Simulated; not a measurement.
# Tb2Cl2O4H4, r2SCAN: a self-consistent calculation at fixed positions

Program: an electronic-structure code (development build), plane waves with its own PAW datasets. The cell matches entry 4315693 of the Crystallography Open Database, at 1.001 times its volume per atom.

## Input

Lengths are in Å, energies in eV and positions fractional. Keys for the starting density, mixing and convergence are left out.

```yaml
crystal:
  lattice:
    - [6.154394, 0.0, 0.0]
    - [0.0, 3.710404, 0.0]
    - [-2.308886, 0.0, 6.249102]
  atoms:
    - { symbol: Tb, position: [0.29844, 0.25, 0.1233] }
    - { symbol: Tb, position: [0.70156, 0.75, 0.8767] }
    - { symbol: Cl, position: [0.2416, 0.75, 0.4347] }
    - { symbol: Cl, position: [0.7584, 0.25, 0.5653] }
    - { symbol: O, position: [0.1009, 0.75, 0.9135] }
    - { symbol: O, position: [0.8991, 0.25, 0.0865] }
    - { symbol: H, position: [0.1189, 0.75, 0.773] }
    - { symbol: H, position: [0.8811, 0.25, 0.227] }
    - { symbol: O, position: [0.5619, 0.75, 0.1646] }
    - { symbol: O, position: [0.4381, 0.25, 0.8354] }
    - { symbol: H, position: [0.687, 0.75, 0.3042] }
    - { symbol: H, position: [0.313, 0.25, 0.6958] }
kpoints:
  mp_grid: { grid: [3, 5, 3], shift: [0.0, 0.0, 0.0] }
magnetization:
  spin_polarized: false
scf:
  occupations: { method: tetrahedron }
  lower_state_search: standard
hamiltonian:
  pseudopotentials: { kind: paw }
  xc: r2scan
total_charge: 2
basis:
  ecutwfc: 500
```

## Result

- Free energy: -24435.4714 eV per cell, -2036.2893 eV per atom (its zero depends on the PAW datasets)
- Valence electrons: 78
- k-points at the start of the run: 15
- Spin: not polarised

Electrons near each atom are the smooth valence density's integral over a sphere (radii in Å: Tb 1.40, Cl 1.28, O 0.95, H 0.66). The spheres may overlap, only waves up to 11 Å⁻¹ are summed, and the values aren't ionic charges.

| Atom | Electrons |
|---|---|
| Tb 1 | 16.49 |
| Tb 2 | 16.49 |
| Cl 3 | 6.01 |
| Cl 4 | 6.01 |
| O 5 | 5.79 |
| O 6 | 5.79 |
| H 7 | 1.00 |
| H 8 | 1.00 |
| O 9 | 5.79 |
| O 10 | 5.79 |
| H 11 | 1.00 |
| H 12 | 1.00 |

Long-wave Fourier components of the smooth valence density, as its integral over the cell times exp(-iG·r), in electrons:

| h k l | d, Å | Re | Im |
|---|---|---|---|
| 0 0 1 | 6.249 | 27.6 | 0.00 |
| 1 0 0 | 5.773 | -9.73 | 0.00 |
| 1 0 -1 | 5.242 | 11.3 | 0.00 |
| 1 0 1 | 3.656 | -16.4 | 0.00 |
| 1 0 -2 | 3.261 | 17.2 | 0.00 |
| 0 1 1 | 3.190 | -10.6 | 0.00 |
| 0 1 -1 | 3.190 | 10.6 | 0.00 |
| 0 0 2 | 3.125 | 3.56 | 0.00 |
| 1 1 0 | 3.121 | -13.5 | 0.00 |
| 1 -1 0 | 3.121 | 13.5 | 0.00 |
| 2 0 -1 | 3.054 | -9.54 | 0.00 |
| 1 1 -1 | 3.028 | -11.7 | 0.00 |
| 1 -1 -1 | 3.028 | 11.7 | 0.00 |
| 2 0 0 | 2.886 | -16.4 | 0.00 |

This state isn't known to be the ground state.
